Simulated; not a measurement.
# Cs2Br2F8, r2SCAN: a self-consistent calculation at fixed positions

Program: an electronic-structure code (development build), plane waves with its own PAW datasets. The cell is a crystal's, with a point defect. It was generated, and needn't be a real material. It carries a charge of -2 e.

## Input

Lengths are in Å, energies in eV and positions fractional. Keys for the starting density, mixing and convergence are left out.

```yaml
crystal:
  lattice:
    - [0.03697, 6.780939, -0.030385]
    - [5.442717, 0.029992, 0.014604]
    - [2.723592, 3.432895, -6.248932]
  atoms:
    - { symbol: Cs, position: [0.255961, 0.219464, 0.54768] }
    - { symbol: Cs, position: [0.807582, 0.800315, 0.456265] }
    - { symbol: Br, position: [0.486592, 0.978875, 0.995876] }
    - { symbol: F, position: [0.009952, 0.49375, 0.986346] }
    - { symbol: F, position: [0.387725, 0.821021, 0.291829] }
    - { symbol: F, position: [0.627903, 0.155498, 0.712793] }
    - { symbol: F, position: [0.29083, 0.586398, 0.794265] }
    - { symbol: F, position: [0.943981, 0.652262, 0.759167] }
    - { symbol: Br, position: [0.693727, 0.393669, 0.222363] }
    - { symbol: F, position: [0.044905, 0.390241, 0.259015] }
    - { symbol: F, position: [0.752465, 0.000295, 0.006315] }
    - { symbol: F, position: [0.211406, 0.002048, 0.008711] }
kpoints:
  mp_grid: { grid: [3, 4, 3], shift: [0.0, 0.0, 0.5] }
magnetization:
  spin_polarized: false
scf:
  occupations: { method: fermi_dirac }
  lower_state_search: "off"
hamiltonian:
  pseudopotentials: { kind: paw }
  xc: r2scan
total_charge: -2
basis:
  ecutwfc: 500
```

## Result

- Free energy: -23419.7607 eV per cell, -1951.6467 eV per atom (its zero depends on the PAW datasets)
- Energy extrapolated to zero smearing: -23419.7506 eV per cell
- Valence electrons: 90
- k-points at the start of the run: 19
- Spin: not polarised

Electrons near each atom are the smooth valence density's integral over a sphere (radii in Å: Cs 1.40, Br 1.40, F 0.96). The spheres may overlap, only waves up to 11 Å⁻¹ are summed, and the values aren't ionic charges.

| Atom | Electrons |
|---|---|
| Cs 1 | 6.77 |
| Cs 2 | 6.76 |
| Br 3 | 7.27 |
| F 4 | 6.61 |
| F 5 | 6.75 |
| F 6 | 6.78 |
| F 7 | 6.64 |
| F 8 | 6.73 |
| Br 9 | 6.25 |
| F 10 | 6.72 |
| F 11 | 6.75 |
| F 12 | 6.75 |

Long-wave Fourier components of the smooth valence density, as the integral over the cell of the density times exp(-iG·r), in electrons:

| h k l | d, Å | Re | Im |
|---|---|---|---|
| 0 0 1 | 6.241 | 12.0 | 1.10 |
| 1 0 1 | 5.981 | 4.46 | -0.72 |
| 1 0 0 | 5.936 | 4.75 | -1.41 |
| 0 1 0 | 4.999 | 1.84 | 2.04 |
| 0 1 1 | 4.979 | 2.58 | 0.44 |
| 1 1 1 | 4.267 | -22.3 | -1.70 |
| 1 -1 0 | 4.222 | -18.8 | 2.05 |
| 1 0 2 | 3.560 | 7.02 | 2.20 |
| 1 0 -1 | 3.532 | 4.52 | -1.15 |
| 1 1 2 | 3.525 | -10.9 | -2.22 |
| 1 1 0 | 3.520 | -14.8 | 4.89 |
| 1 -1 1 | 3.513 | -7.19 | 2.28 |
| 1 -1 -1 | 3.481 | -17.7 | 1.60 |
| 2 0 1 | 3.390 | 1.44 | -7.86 |

This state isn't known to be the ground state.
